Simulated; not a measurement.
# La2Fe2Hg2O2, PBE with spin-orbit coupling: a self-consistent calculation at fixed positions

Program: an electronic-structure code (development build), plane waves with its own PAW datasets. The cell is a known structure type with other elements put in, at an estimated volume. It was generated, and needn't be a real material.

## Input

Lengths are in Å, energies in eV and positions fractional. Keys for the starting density, mixing and convergence are left out.

```yaml
crystal:
  lattice:
    - [4.136525, 0.0, 0.0]
    - [0.0, 4.136525, 0.0]
    - [0.0, 0.0, 8.960098]
  atoms:
    - { symbol: La, position: [0.25, 0.25, 0.14154] }
    - { symbol: La, position: [0.75, 0.75, 0.85846] }
    - { symbol: Fe, position: [0.75, 0.25, 0.5], spin: 4, spin_axis: [0.0, 0.0, 1.0] }
    - { symbol: Fe, position: [0.25, 0.75, 0.5], spin: 4, spin_axis: [0.0, 0.0, 1.0] }
    - { symbol: Hg, position: [0.25, 0.25, 0.6512] }
    - { symbol: Hg, position: [0.75, 0.75, 0.3488] }
    - { symbol: O, position: [0.75, 0.25, 0.0] }
    - { symbol: O, position: [0.25, 0.75, 0.0] }
kpoints:
  mp_grid: { grid: [4, 4, 2], shift: [0.5, 0.5, 0.5] }
magnetization:
  noncollinear: true
  spin_orbit: true
scf:
  occupations: { method: fermi_dirac }
hamiltonian:
  pseudopotentials: { kind: paw_fr }
  xc: pbe
basis:
  ecutwfc: 420
```

## Result

- Free energy: -50319.8360 eV per cell, -6289.9795 eV per atom (its zero depends on the PAW datasets)
- Energy extrapolated to zero smearing: -50319.7464 eV per cell
- Valence electrons: 106
- k-points at the start of the run: 3
- Spin: spinor wavefunctions
- Total spin moment of the cell: about (0.0, 0.0, 4.6) μB

Electrons near each atom are the smooth valence density's integral over a sphere (radii in Å: La 1.40, Fe 1.40, Hg 1.40, O 0.95). The spheres may overlap, only waves up to 11 Å⁻¹ are summed, and the values aren't ionic charges. The spin moments are the program's own, under a smooth weight round each atom that overlaps its neighbours', so an atom can show some of a neighbour's spin and they needn't add up to the total.

| Atom | Electrons | Spin moment (x, y, z), μB |
|---|---|---|
| La 1 | 8.20 | 0.00, 0.00, -0.03 |
| La 2 | 8.20 | 0.00, 0.00, -0.03 |
| Fe 3 | 15.69 | 0.00, 0.00, 2.36 |
| Fe 4 | 15.69 | 0.00, 0.00, 2.36 |
| Hg 5 | 18.95 | 0.00, 0.00, 0.03 |
| Hg 6 | 18.95 | 0.00, 0.00, 0.03 |
| O 7 | 5.66 | 0.00, 0.00, -0.01 |
| O 8 | 5.66 | 0.00, 0.00, -0.01 |

Long-wave Fourier components of the smooth valence density, as its integral over the cell times exp(-iG·r), in electrons:

| h k l | d, Å | Re | Im |
|---|---|---|---|
| 0 0 1 | 8.960 | -28.8 | 0.00 |
| 0 0 2 | 4.480 | 24.8 | 0.00 |
| 0 1 1 | 3.756 | 15.2 | 0.00 |
| 0 1 -1 | 3.756 | -15.2 | 0.00 |
| 1 0 1 | 3.756 | 15.2 | 0.00 |
| 1 0 -1 | 3.756 | -15.2 | 0.00 |
| 0 1 2 | 3.039 | -31.9 | 0.00 |
| 0 1 -2 | 3.039 | 31.9 | 0.00 |
| 1 0 2 | 3.039 | -31.9 | 0.00 |
| 1 0 -2 | 3.039 | 31.9 | 0.00 |
| 0 0 3 | 2.987 | 3.17 | 0.00 |
| 1 1 0 | 2.925 | -0.64 | 0.00 |
| 1 -1 0 | 2.925 | 0.64 | 0.00 |
| 1 1 1 | 2.781 | -4.06 | 0.00 |

This state isn't known to be the ground state.
